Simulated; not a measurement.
# Li15Au5Sb5In10Ru5, a composed functional: a self-consistent calculation at fixed positions

Program: an electronic-structure code (development build), plane waves with its own PAW datasets. The cell is a stack of two films. It was generated, and needn't be a real material.

## Input

Lengths are in Å, energies in eV and positions fractional. Keys for the starting density, mixing and convergence are left out.

```yaml
crystal:
  lattice:
    - [4.531882, 0.045208, -0.038108]
    - [2.22679, -3.938018, -0.053026]
    - [-0.317272, 0.326583, 38.071998]
  atoms:
    - { symbol: Li, position: [0.846241, 0.886546, 0.060233] }
    - { symbol: Li, position: [0.198166, 0.249666, 0.163837] }
    - { symbol: Li, position: [0.540441, 0.507482, 0.261109] }
    - { symbol: Li, position: [0.860461, 0.881314, 0.361145] }
    - { symbol: Li, position: [0.210603, 0.203109, 0.458233] }
    - { symbol: Au, position: [0.2229, 0.223418, 0.013954] }
    - { symbol: Au, position: [0.545438, 0.548295, 0.113708] }
    - { symbol: Au, position: [0.859174, 0.897847, 0.213096] }
    - { symbol: Au, position: [0.214184, 0.255662, 0.312695] }
    - { symbol: Au, position: [0.552426, 0.550898, 0.408398] }
    - { symbol: Li, position: [0.171545, 0.227898, 0.084467] }
    - { symbol: Li, position: [0.543595, 0.575764, 0.18862] }
    - { symbol: Li, position: [0.890309, 0.878864, 0.287374] }
    - { symbol: Li, position: [0.20976, 0.236392, 0.381956] }
    - { symbol: Li, position: [0.545724, 0.538568, 0.486656] }
    - { symbol: Sb, position: [0.538521, 0.545153, 0.036681] }
    - { symbol: Sb, position: [0.879898, 0.881981, 0.139146] }
    - { symbol: Sb, position: [0.193035, 0.224282, 0.23772] }
    - { symbol: Sb, position: [0.503709, 0.58806, 0.337913] }
    - { symbol: Sb, position: [0.886593, 0.86448, 0.435532] }
    - { symbol: In, position: [0.046324, 0.893136, 0.561229] }
    - { symbol: In, position: [0.360609, 0.192475, 0.661562] }
    - { symbol: In, position: [0.721044, 0.554567, 0.755362] }
    - { symbol: In, position: [0.058724, 0.850275, 0.848526] }
    - { symbol: In, position: [0.389741, 0.202897, 0.950223] }
    - { symbol: In, position: [0.390164, 0.214653, 0.517824] }
    - { symbol: In, position: [0.751654, 0.510625, 0.61173] }
    - { symbol: In, position: [0.038162, 0.870478, 0.708106] }
    - { symbol: In, position: [0.372163, 0.206747, 0.806467] }
    - { symbol: In, position: [0.70651, 0.540554, 0.902688] }
    - { symbol: Li, position: [0.718621, 0.550325, 0.540452] }
    - { symbol: Li, position: [0.053316, 0.888909, 0.635419] }
    - { symbol: Li, position: [0.410973, 0.20952, 0.730354] }
    - { symbol: Li, position: [0.735994, 0.540524, 0.826361] }
    - { symbol: Li, position: [0.037387, 0.876999, 0.925867] }
    - { symbol: Ru, position: [0.385503, 0.179392, 0.587886] }
    - { symbol: Ru, position: [0.76121, 0.518622, 0.682106] }
    - { symbol: Ru, position: [0.050514, 0.879811, 0.781125] }
    - { symbol: Ru, position: [0.382766, 0.226626, 0.876841] }
    - { symbol: Ru, position: [0.736453, 0.539705, 0.974659] }
kpoints:
  mp_grid: { grid: [5, 5, 1], shift: [0.0, 0.5, 0.0] }
magnetization:
  spin_polarized: false
scf:
  occupations: { method: fermi_dirac }
  lower_state_search: "off"
hamiltonian:
  pseudopotentials: { kind: paw }
  xc: { exchange: rpbe, correlation: lda }
basis:
  ecutwfc: 420
```

## Result

- Free energy: -188456.3145 eV per cell, -4711.4079 eV per atom (its zero depends on the PAW datasets)
- Energy extrapolated to zero smearing: -188456.0833 eV per cell
- Valence electrons: 425
- k-points at the start of the run: 13
- Spin: not polarised

Electrons near each atom are the smooth valence density's integral over a sphere (radii in Å: Li 1.40, Au 1.40, Sb 1.40, In 1.40, Ru 1.40). The spheres may overlap, only waves up to 11 Å⁻¹ are summed, and the values aren't ionic charges.

| Atom | Electrons |
|---|---|
| Li 1 | 2.71 |
| Li 2 | 2.74 |
| Li 3 | 2.77 |
| Li 4 | 2.80 |
| Li 5 | 2.91 |
| Au 6 | 18.15 |
| Au 7 | 17.94 |
| Au 8 | 17.99 |
| Au 9 | 18.01 |
| Au 10 | 17.99 |
| Li 11 | 2.69 |
| Li 12 | 2.72 |
| Li 13 | 2.70 |
| Li 14 | 2.77 |
| Li 15 | 2.89 |
| Sb 16 | 13.36 |
| Sb 17 | 13.26 |
| Sb 18 | 13.30 |
| Sb 19 | 13.34 |
| Sb 20 | 13.24 |
| In 21 | 11.64 |
| In 22 | 11.74 |
| In 23 | 11.65 |
| In 24 | 11.71 |
| In 25 | 11.72 |
| In 26 | 11.73 |
| In 27 | 11.70 |
| In 28 | 11.69 |
| In 29 | 11.70 |
| In 30 | 11.65 |
| Li 31 | 3.00 |
| Li 32 | 2.94 |
| Li 33 | 2.94 |
| Li 34 | 2.97 |
| Li 35 | 2.82 |
| Ru 36 | 15.27 |
| Ru 37 | 15.35 |
| Ru 38 | 15.31 |
| Ru 39 | 15.25 |
| Ru 40 | 15.30 |

Long-wave Fourier components of the smooth valence density, as its integral over the cell times exp(-iG·r), in electrons:

| h k l | d, Å | Re | Im |
|---|---|---|---|
| 0 0 1 | 38.064 | 14.5 | 19.5 |
| 0 0 2 | 19.032 | -9.87 | 0.02 |
| 0 0 3 | 12.688 | 18.6 | 5.44 |
| 0 0 4 | 9.516 | -8.35 | -2.28 |
| 0 0 5 | 7.613 | 24.3 | 3.76 |
| 0 0 6 | 6.344 | -1.76 | -3.94 |
| 0 0 7 | 5.438 | 27.0 | 6.20 |
| 0 0 8 | 4.758 | -5.48 | -0.70 |
| 0 0 9 | 4.229 | 63.9 | -5.18 |
| 1 0 0 | 3.967 | -22.4 | -3.05 |
| 0 1 0 | 3.960 | -22.5 | -17.7 |
| 1 0 -1 | 3.948 | -5.36 | -2.41 |
| 0 1 -1 | 3.945 | -17.8 | -9.34 |
| 1 0 1 | 3.943 | -2.92 | 8.71 |

This state isn't known to be the ground state.
